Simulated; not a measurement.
# HgSbCl, PBE: a self-consistent calculation at fixed positions

Program: an electronic-structure code (development build), plane waves with its own PAW datasets. The cell is a known structure type with other elements put in, then strained and with its atoms displaced. It was generated, and needn't be a real material.

## Input

Lengths are in Å, energies in eV and positions fractional. Keys for the starting density, mixing and convergence are left out.

```yaml
crystal:
  lattice:
    - [0.034323, 3.263648, 3.227959]
    - [3.2563, 0.030604, 3.231678]
    - [3.251496, 3.262562, 0.035408]
  atoms:
    - { symbol: Hg, position: [0.607837, 0.510625, 0.496719] }
    - { symbol: Sb, position: [0.982277, 0.054498, 0.983164] }
    - { symbol: Cl, position: [0.164397, 0.31363, 0.188038] }
kpoints:
  mp_grid: { grid: [5, 5, 5], shift: [0.5, 0.0, 0.5] }
magnetization:
  spin_polarized: false
scf:
  occupations: { method: fermi_dirac }
  lower_state_search: "off"
hamiltonian:
  pseudopotentials: { kind: paw }
  xc: pbe
basis:
  ecutwfc: 420
```

## Result

- Free energy: -21373.5170 eV per cell, -7124.5057 eV per atom (its zero depends on the PAW datasets)
- Energy extrapolated to zero smearing: -21373.4904 eV per cell
- Valence electrons: 42
- k-points at the start of the run: 63
- Spin: not polarised

Electrons near each atom are the smooth valence density's integral over a sphere (radii in Å: Hg 1.40, Sb 1.40, Cl 1.28). The spheres may overlap, only waves up to 11 Å⁻¹ are summed, and the values aren't ionic charges.

| Atom | Electrons |
|---|---|
| Hg 1 | 18.89 |
| Sb 2 | 13.04 |
| Cl 3 | 6.59 |

Long-wave Fourier components of the smooth valence density, as its integral over the cell times exp(-iG·r), in electrons:

| h k l | d, Å | Re | Im |
|---|---|---|---|
| 1 1 1 | 3.771 | -2.81 | 12.2 |
| 0 1 0 | 3.724 | -6.49 | -6.50 |
| 1 0 0 | 3.718 | 1.09 | 6.40 |
| 0 0 1 | 3.716 | -2.66 | -3.27 |
| 1 0 1 | 3.248 | 17.4 | -9.17 |
| 0 1 1 | 3.236 | 18.5 | -2.82 |
| 1 1 0 | 3.212 | 15.0 | -11.6 |
| 1 1 2 | 2.303 | 15.4 | -4.51 |
| 2 1 1 | 2.295 | 9.44 | -7.46 |
| 1 2 1 | 2.294 | 15.0 | -9.51 |
| 1 -1 0 | 2.282 | 15.0 | -0.71 |
| 0 1 -1 | 2.273 | 16.8 | -5.19 |
| 1 0 -1 | 2.266 | 15.9 | -5.63 |
| 2 1 2 | 1.968 | 5.68 | 7.89 |

This state isn't known to be the ground state.
